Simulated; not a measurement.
# CeB6, r2SCAN +U: a self-consistent calculation at fixed positions

Program: an electronic-structure code (development build), plane waves with its own PAW datasets. The cell matches entry 2103135 of the Crystallography Open Database, at 0.963 times its volume per atom.

## Input

Lengths are in Å, energies in eV and positions fractional. Keys for the starting density, mixing and convergence are left out.

```yaml
crystal:
  lattice:
    - [4.08790235, 0.0, 0.0]
    - [0.0, 4.08790235, 0.0]
    - [0.0, 0.0, 4.08790235]
  atoms:
    - { symbol: Ce, position: [0.5, 0.5, 0.5] }
    - { symbol: B, position: [0.0, 0.0, 0.2963] }
    - { symbol: B, position: [0.0, 0.0, 0.7037] }
    - { symbol: B, position: [0.2963, 0.0, 0.0] }
    - { symbol: B, position: [0.7037, 0.0, 0.0] }
    - { symbol: B, position: [0.0, 0.2963, 0.0] }
    - { symbol: B, position: [0.0, 0.7037, 0.0] }
kpoints:
  mp_grid: { grid: [5, 5, 5], shift: [0.0, 0.0, 0.0] }
magnetization:
  spin_polarized: true
scf:
  occupations: { method: fermi_dirac, width: 0.1408 }
hamiltonian:
  pseudopotentials: { kind: paw }
  xc: r2scan
  hubbard:
    projectors: all-electron-ortho-atomic
    sites: [{ species: Ce, l: f, u: 3.83, j: 0.94 }]
basis:
  ecutwfc: 500
```

## Result

- Free energy: -7532.7167 eV per cell, -1076.1024 eV per atom (its zero depends on the PAW datasets)
- Energy extrapolated to zero smearing: -7532.6794 eV per cell
- Valence electrons: 30
- k-points at the start of the run: 63 (the crystal's symmetry wasn't imposed)
- Spin: collinear
- Total spin moment of the cell: about 1.1 μB

Electrons near each atom are the smooth valence density's integral over a sphere (radii in Å: Ce 1.40, B 1.15). The spheres may overlap, only waves up to 11 Å⁻¹ are summed, and the values aren't ionic charges. The spin moments are the program's own, from other spheres that don't overlap.

| Atom | Electrons | Spin moment, μB |
|---|---|---|
| Ce 1 | 9.29 | 1.03 |
| B 2 | 3.76 | 0.00 |
| B 3 | 3.76 | 0.00 |
| B 4 | 3.76 | 0.00 |
| B 5 | 3.76 | 0.00 |
| B 6 | 3.76 | 0.00 |
| B 7 | 3.76 | 0.00 |

Eigenvalues of the Hubbard occupation matrices (spin up; spin down):

- Ce 1 4f: 0.01 0.01 0.01 0.03 0.03 0.03 0.99; 0.01 0.01 0.01 0.01 0.01 0.01 0.02

Long-wave Fourier components of the smooth valence density, as its integral over the cell times exp(-iG·r), in electrons:

| h k l | d, Å | Re | Im |
|---|---|---|---|
| 0 0 1 | 4.088 | 0.09 | 0.00 |
| 0 1 0 | 4.088 | 0.09 | 0.00 |
| 1 0 0 | 4.088 | 0.09 | 0.00 |
| 0 1 1 | 2.891 | 5.41 | 0.00 |
| 0 1 -1 | 2.891 | 5.41 | 0.00 |
| 1 0 1 | 2.891 | 5.41 | 0.00 |
| 1 0 -1 | 2.891 | 5.41 | 0.00 |
| 1 1 0 | 2.891 | 5.41 | 0.00 |
| 1 -1 0 | 2.891 | 5.41 | 0.00 |
| 1 1 1 | 2.360 | -4.41 | 0.00 |
| 1 1 -1 | 2.360 | -4.38 | 0.00 |
| 1 -1 1 | 2.360 | -4.38 | 0.00 |
| 1 -1 -1 | 2.360 | -4.38 | 0.00 |
| 0 0 2 | 2.044 | 3.12 | 0.00 |

This state isn't known to be the ground state. An open f shell has many self-consistent states, and a run often ends in a higher one.
